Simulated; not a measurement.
# Bi2Zn2Ba, PBE: a self-consistent calculation at fixed positions

Program: an electronic-structure code (development build), plane waves with its own PAW datasets. The cell is a known structure type with other elements put in, then strained and with its atoms displaced. It was generated, and needn't be a real material.

## Input

Lengths are in Å, energies in eV and positions fractional. Keys for the starting density, mixing and convergence are left out.

```yaml
crystal:
  lattice:
    - [2.442792, 4.209613, -0.018445]
    - [-2.440876, 4.208507, -0.028689]
    - [0.017327, -0.046027, 8.431743]
  atoms:
    - { symbol: Bi, position: [0.347704, 0.319208, 0.287739] }
    - { symbol: Bi, position: [0.676488, 0.676663, 0.696941] }
    - { symbol: Zn, position: [0.373766, 0.271741, 0.639096] }
    - { symbol: Zn, position: [0.711214, 0.665516, 0.35229] }
    - { symbol: Ba, position: [0.104983, 0.964502, 0.996759] }
kpoints:
  mp_grid: { grid: [4, 4, 2], shift: [0.5, 0.5, 0.0] }
magnetization:
  spin_polarized: false
scf:
  occupations: { method: fermi_dirac }
  lower_state_search: "off"
hamiltonian:
  pseudopotentials: { kind: paw }
  xc: pbe
basis:
  ecutwfc: 420
```

## Result

- Free energy: -37382.1026 eV per cell, -7476.4205 eV per atom (its zero depends on the PAW datasets)
- Energy extrapolated to zero smearing: -37382.0893 eV per cell
- Valence electrons: 64
- k-points at the start of the run: 16
- Spin: not polarised

Electrons near each atom are the smooth valence density's integral over a sphere (radii in Å: Bi 1.40, Zn 1.40, Ba 1.40). The spheres may overlap, only waves up to 11 Å⁻¹ are summed, and the values aren't ionic charges.

| Atom | Electrons |
|---|---|
| Bi 1 | 12.92 |
| Bi 2 | 12.96 |
| Zn 3 | 11.07 |
| Zn 4 | 11.04 |
| Ba 5 | 7.33 |

Long-wave Fourier components of the smooth valence density, as its integral over the cell times exp(-iG·r), in electrons:

| h k l | d, Å | Re | Im |
|---|---|---|---|
| 0 0 1 | 8.431 | -13.4 | -0.59 |
| 1 0 0 | 4.225 | -15.8 | -0.02 |
| 0 1 0 | 4.223 | -10.2 | -0.15 |
| 0 0 2 | 4.216 | -16.9 | -1.74 |
| 1 1 0 | 4.209 | -19.7 | -0.66 |
| 0 1 -1 | 3.790 | 14.2 | -1.44 |
| 1 1 -1 | 3.783 | 10.4 | -2.54 |
| 1 0 -1 | 3.780 | 15.7 | -3.31 |
| 1 0 1 | 3.774 | 8.47 | -6.90 |
| 0 1 1 | 3.762 | 7.31 | 4.19 |
| 1 1 1 | 3.749 | 19.7 | -2.05 |
| 0 1 -2 | 2.997 | 18.0 | 3.15 |
| 1 1 -2 | 2.995 | 7.66 | -2.65 |
| 1 0 -2 | 2.987 | 17.5 | -7.17 |

This state isn't known to be the ground state.
